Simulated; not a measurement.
# IrCl2, PBE: a self-consistent calculation at fixed positions

Program: an electronic-structure code (development build), plane waves with its own PAW datasets. The system is an isolated atom, molecule or cluster in a periodic box.

## Input

Lengths are in Å, energies in eV and positions fractional. Keys for the starting density, mixing and convergence are left out.

```yaml
crystal:
  lattice:
    - [11.692466, 0.0, 0.0]
    - [0.0, 11.692466, 0.0]
    - [0.0, 0.0, 11.692466]
  atoms:
    - { symbol: Ir, position: [0.5, 0.5, 0.5] }
    - { symbol: Cl, position: [0.677317407, 0.5, 0.623010497] }
    - { symbol: Cl, position: [0.322682593, 0.5, 0.623010497] }
kpoints:
  mp_grid: { grid: [1, 1, 1], shift: [0.0, 0.0, 0.0] }
magnetization:
  spin_polarized: false
scf:
  occupations: { method: cold, width: 0.0172 }
  lower_state_search: "off"
hamiltonian:
  pseudopotentials: { kind: paw }
  xc: pbe
basis:
  ecutwfc: 420
```

## Result

- Free energy: -14089.5831 eV per cell, -4696.5277 eV per atom (its zero depends on the PAW datasets)
- Energy extrapolated to zero smearing: -14089.5817 eV per cell
- Valence electrons: 31
- k-points at the start of the run: 1
- Spin: not polarised

Electrons near each atom are the smooth valence density's integral over a sphere (radii in Å: Ir 1.40, Cl 1.28). The spheres may overlap, only waves up to 11 Å⁻¹ are summed, and the values aren't ionic charges.

| Atom | Electrons |
|---|---|
| Ir 1 | 15.30 |
| Cl 2 | 6.02 |
| Cl 3 | 6.02 |

Long-wave Fourier components of the smooth valence density, as its integral over the cell times exp(-iG·r), in electrons:

| h k l | d, Å | Re | Im |
|---|---|---|---|
| 0 0 1 | 11.693 | -25.8 | 9.55 |
| 0 1 0 | 11.693 | -29.6 | 0.00 |
| 1 0 0 | 11.693 | -22.1 | 0.00 |
| 0 1 1 | 8.268 | 24.7 | -9.07 |
| 0 1 -1 | 8.268 | 24.7 | 9.07 |
| 1 0 1 | 8.268 | 19.6 | -4.10 |
| 1 0 -1 | 8.268 | 19.6 | 4.10 |
| 1 1 0 | 8.268 | 21.2 | 0.00 |
| 1 -1 0 | 8.268 | 21.2 | 0.00 |
| 1 1 1 | 6.751 | -18.8 | 3.90 |
| 1 1 -1 | 6.751 | -18.8 | -3.90 |
| 1 -1 1 | 6.751 | -18.8 | 3.90 |
| 1 -1 -1 | 6.751 | -18.8 | -3.90 |
| 0 0 2 | 5.846 | 14.7 | -11.8 |

This state isn't known to be the ground state.
